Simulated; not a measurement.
# Co2C2O6, revPBE +U: a self-consistent calculation at fixed positions

Program: an electronic-structure code (development build), plane waves with its own PAW datasets. The cell is a known structure type with other elements put in, at an estimated volume. It was generated, and needn't be a real material.

## Input

Lengths are in Å, energies in eV and positions fractional. Keys for the starting density, mixing and convergence are left out.

```yaml
crystal:
  lattice:
    - [4.384243, 0.0, 0.0]
    - [-2.192121, 3.796867, 0.0]
    - [0.0, -2.531241, 4.205229]
  atoms:
    - { symbol: Co, position: [0.0, 0.0, 0.0] }
    - { symbol: Co, position: [0.5, 0.0, 0.5] }
    - { symbol: C, position: [0.25, 0.5, 0.75] }
    - { symbol: C, position: [0.75, 0.5, 0.25] }
    - { symbol: O, position: [0.5401, 0.5, 0.75] }
    - { symbol: O, position: [0.25, 0.7901, 0.75] }
    - { symbol: O, position: [0.9599, 0.2099, 0.75] }
    - { symbol: O, position: [0.4599, 0.5, 0.25] }
    - { symbol: O, position: [0.75, 0.2099, 0.25] }
    - { symbol: O, position: [0.0401, 0.7901, 0.25] }
kpoints:
  mp_grid: { grid: [5, 6, 4], shift: [0.0, 0.5, 0.0] }
magnetization:
  spin_polarized: true
scf:
  occupations: { method: gaussian, width: 0.0347 }
hamiltonian:
  pseudopotentials: { kind: paw }
  xc: revpbe
  hubbard:
    projectors: all-electron-ortho-atomic
    sites:
      - { species: Co, l: d, u_eff: 1.02 }
      - { species: O, l: p, u_eff: 0.0 }
    v: [{ species: [Co, O], l: [d, p], v: 1.04, r_cut: 2.262 }]
basis:
  ecutwfc: 420
```

## Result

- Free energy: -14167.2997 eV per cell, -1416.7300 eV per atom (its zero depends on the PAW datasets)
- Energy extrapolated to zero smearing: -14167.2988 eV per cell
- Valence electrons: 78
- k-points at the start of the run: 60
- Spin: collinear
- Total spin moment of the cell: about 2.0 μB

Electrons near each atom are the smooth valence density's integral over a sphere (radii in Å: Co 1.39, C 1.06, O 0.95). The spheres may overlap, only waves up to 11 Å⁻¹ are summed, and the values aren't ionic charges. The spin moments are the program's own, from other spheres that don't overlap.

| Atom | Electrons | Spin moment, μB |
|---|---|---|
| Co 1 | 18.24 | 0.84 |
| Co 2 | 18.24 | 0.84 |
| C 3 | 6.19 | 0.02 |
| C 4 | 6.19 | 0.02 |
| O 5 | 6.10 | 0.02 |
| O 6 | 6.11 | 0.02 |
| O 7 | 6.11 | 0.02 |
| O 8 | 6.10 | 0.02 |
| O 9 | 6.11 | 0.02 |
| O 10 | 6.11 | 0.02 |

Long-wave Fourier components of the smooth valence density, as its integral over the cell times exp(-iG·r), in electrons:

| h k l | d, Å | Re | Im |
|---|---|---|---|
| 0 1 0 | 3.253 | 17.0 | 0.00 |
| 1 0 -1 | 3.253 | 17.0 | 0.00 |
| 1 -1 1 | 3.253 | 17.0 | 0.00 |
| 1 0 1 | 2.426 | 29.1 | 0.00 |
| 0 1 -2 | 2.426 | 29.1 | 0.00 |
| 1 -1 -1 | 2.426 | 29.1 | 0.00 |
| 1 1 -1 | 2.192 | 14.0 | 0.00 |
| 1 -2 1 | 2.192 | 14.0 | 0.00 |
| 2 -1 0 | 2.192 | 14.1 | 0.00 |
| 0 0 2 | 2.103 | -1.86 | 0.00 |
| 1 1 0 | 1.944 | 14.2 | 0.00 |
| 1 -2 0 | 1.944 | -14.2 | 0.00 |
| 1 -2 2 | 1.944 | 14.2 | 0.00 |
| 2 -1 1 | 1.944 | -14.2 | 0.00 |

This state isn't known to be the ground state.
